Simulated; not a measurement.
# CoBe8O9, r2SCAN +U: a self-consistent calculation at fixed positions

Program: an electronic-structure code (development build), plane waves with its own PAW datasets. The cell is a slab in vacuum. It was generated, and needn't be a real material.

## Input

Lengths are in Å, energies in eV and positions fractional. Keys for the starting density, mixing and convergence are left out.

```yaml
crystal:
  lattice:
    - [8.00003146, 0.0, 0.0]
    - [-4.00001573, 6.92823048, 0.0]
    - [0.0, 0.0, 12.0]
  atoms:
    - { symbol: Co, position: [0.0, 0.0, 0.5], spin: 3.0 }
    - { symbol: Be, position: [0.0, 0.333333333, 0.5] }
    - { symbol: Be, position: [0.0, 0.666666667, 0.5] }
    - { symbol: Be, position: [0.333333333, 0.0, 0.5] }
    - { symbol: Be, position: [0.333333333, 0.333333333, 0.5] }
    - { symbol: Be, position: [0.333333333, 0.666666667, 0.5] }
    - { symbol: Be, position: [0.666666667, 0.0, 0.5] }
    - { symbol: Be, position: [0.666666667, 0.333333333, 0.5] }
    - { symbol: Be, position: [0.666666667, 0.666666667, 0.5] }
    - { symbol: O, position: [0.111111111, 0.222222222, 0.5] }
    - { symbol: O, position: [0.111111111, 0.555555556, 0.5] }
    - { symbol: O, position: [0.111111111, 0.888888889, 0.5] }
    - { symbol: O, position: [0.444444444, 0.222222222, 0.5] }
    - { symbol: O, position: [0.444444444, 0.555555556, 0.5] }
    - { symbol: O, position: [0.444444444, 0.888888889, 0.5] }
    - { symbol: O, position: [0.777777778, 0.222222222, 0.5] }
    - { symbol: O, position: [0.777777778, 0.555555556, 0.5] }
    - { symbol: O, position: [0.777777778, 0.888888889, 0.5] }
kpoints:
  mp_grid: { grid: [3, 3, 1], shift: [0.0, 0.0, 0.0] }
magnetization:
  spin_polarized: true
scf:
  occupations: { method: fermi_dirac }
hamiltonian:
  pseudopotentials: { kind: paw }
  xc: r2scan
  hubbard:
    projectors: all-electron-ortho-atomic
    sites: [{ species: Co, l: d, u_eff: 4.71 }]
basis:
  ecutwfc: 500
```

## Result

- Free energy: -11010.9761 eV per cell, -611.7209 eV per atom (its zero depends on the PAW datasets)
- Energy extrapolated to zero smearing: -11010.9761 eV per cell
- Valence electrons: 87
- k-points at the start of the run: 5 (the crystal's symmetry wasn't imposed)
- Spin: collinear
- Total spin moment of the cell: about 3.0 μB

Electrons near each atom are the smooth valence density's integral over a sphere (radii in Å: Co 1.39, Be 1.31, O 0.95). The spheres may overlap, only waves up to 11 Å⁻¹ are summed, and the values aren't ionic charges. The spin moments are the program's own, from other spheres that don't overlap.

| Atom | Electrons | Spin moment, μB |
|---|---|---|
| Co 1 | 20.58 | 2.08 |
| Be 2 | 4.76 | 0.01 |
| Be 3 | 4.77 | 0.01 |
| Be 4 | 4.76 | 0.01 |
| Be 5 | 4.76 | 0.01 |
| Be 6 | 4.75 | 0.00 |
| Be 7 | 4.76 | 0.01 |
| Be 8 | 4.74 | 0.00 |
| Be 9 | 4.77 | 0.01 |
| O 10 | 6.19 | 0.11 |
| O 11 | 5.96 | 0.01 |
| O 12 | 6.19 | 0.08 |
| O 13 | 5.96 | 0.00 |
| O 14 | 5.96 | 0.01 |
| O 15 | 5.96 | 0.01 |
| O 16 | 5.96 | 0.00 |
| O 17 | 5.96 | 0.00 |
| O 18 | 6.19 | 0.08 |

Eigenvalues of the Hubbard occupation matrices (spin up; spin down):

- Co 1 3d: 0.94 0.98 0.98 0.99 0.99; 0.10 0.22 0.24 0.89 0.98

Long-wave Fourier components of the smooth valence density, as its integral over the cell times exp(-iG·r), in electrons:

| h k l | d, Å | Re | Im |
|---|---|---|---|
| 0 0 1 | 12.000 | -84.5 | 0.00 |
| 0 1 0 | 6.928 | 14.4 | 0.04 |
| 1 0 0 | 6.928 | 14.4 | -0.01 |
| 1 -1 0 | 6.928 | 14.4 | 0.01 |
| 0 1 1 | 6.000 | -14.1 | -0.04 |
| 0 1 -1 | 6.000 | -14.1 | -0.04 |
| 1 0 1 | 6.000 | -14.1 | 0.01 |
| 1 0 -1 | 6.000 | -14.1 | 0.01 |
| 1 -1 1 | 6.000 | -14.1 | -0.01 |
| 1 -1 -1 | 6.000 | -14.1 | -0.01 |
| 0 0 2 | 6.000 | 77.8 | 0.00 |
| 0 1 2 | 4.536 | 13.4 | 0.02 |
| 0 1 -2 | 4.536 | 13.4 | 0.02 |
| 1 0 2 | 4.536 | 13.4 | -0.01 |

This state isn't known to be the ground state.
